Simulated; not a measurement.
# Tl3Er3Pd3, a composed functional: a self-consistent calculation at fixed positions

Program: an electronic-structure code (development build), plane waves with its own PAW datasets. The cell is disordered. It was generated, and needn't be a real material.

## Input

Lengths are in Å, energies in eV and positions fractional. Keys for the starting density, mixing and convergence are left out.

```yaml
crystal:
  lattice:
    - [6.181457, 0.637912, -0.032893]
    - [-0.023813, 5.773517, -0.563696]
    - [-0.690264, 0.498809, 5.967071]
  atoms:
    - { symbol: Tl, position: [0.501243, 0.998022, 0.665136] }
    - { symbol: Tl, position: [0.800363, 0.135498, 0.984187] }
    - { symbol: Tl, position: [0.32379, 0.638312, 0.440076] }
    - { symbol: Er, position: [0.859868, 0.628278, 0.074972] }
    - { symbol: Er, position: [0.093529, 0.206124, 0.401709] }
    - { symbol: Er, position: [0.366051, 0.415684, 0.990945] }
    - { symbol: Pd, position: [0.697008, 0.38822, 0.605847] }
    - { symbol: Pd, position: [0.510474, 0.961105, 0.222086] }
    - { symbol: Pd, position: [0.183362, 0.904824, 0.90871] }
kpoints:
  mp_grid: { grid: [3, 3, 3], shift: [0.0, 0.5, 0.0] }
magnetization:
  spin_polarized: false
scf:
  occupations: { method: fermi_dirac }
  lower_state_search: "off"
hamiltonian:
  pseudopotentials: { kind: paw }
  xc: { exchange: b88, correlation: pbe }
basis:
  ecutwfc: 420
```

## Result

- Free energy: -91789.1592 eV per cell, -10198.7955 eV per atom (its zero depends on the PAW datasets)
- Energy extrapolated to zero smearing: -91788.3088 eV per cell
- Valence electrons: 159
- k-points at the start of the run: 14
- Spin: not polarised

Electrons near each atom are the smooth valence density's integral over a sphere (radii in Å: Tl 1.40, Er 1.40, Pd 1.40). The spheres may overlap, only waves up to 11 Å⁻¹ are summed, and the values aren't ionic charges.

| Atom | Electrons |
|---|---|
| Tl 1 | 11.58 |
| Tl 2 | 11.66 |
| Tl 3 | 11.51 |
| Er 4 | 20.06 |
| Er 5 | 20.04 |
| Er 6 | 20.05 |
| Pd 7 | 17.26 |
| Pd 8 | 17.38 |
| Pd 9 | 17.32 |

Long-wave Fourier components of the smooth valence density, as its integral over the cell times exp(-iG·r), in electrons:

| h k l | d, Å | Re | Im |
|---|---|---|---|
| 1 0 0 | 6.147 | -11.6 | -8.02 |
| 0 0 1 | 5.990 | 19.6 | -9.67 |
| 0 1 0 | 5.773 | 2.70 | -11.5 |
| 1 0 -1 | 4.547 | 7.61 | 7.92 |
| 1 1 0 | 4.429 | -0.38 | -12.6 |
| 0 1 -1 | 4.162 | -5.88 | 18.5 |
| 0 1 1 | 4.152 | 2.78 | 15.6 |
| 1 0 1 | 4.072 | 0.83 | -4.09 |
| 1 -1 0 | 4.017 | -6.95 | -7.22 |
| 1 1 -1 | 3.708 | -0.25 | 0.60 |
| 1 -1 -1 | 3.450 | -9.42 | -13.1 |
| 1 1 1 | 3.431 | -8.64 | 53.4 |
| 1 -1 1 | 3.233 | 26.8 | -22.2 |
| 2 0 0 | 3.073 | -7.22 | 7.56 |

This state isn't known to be the ground state.
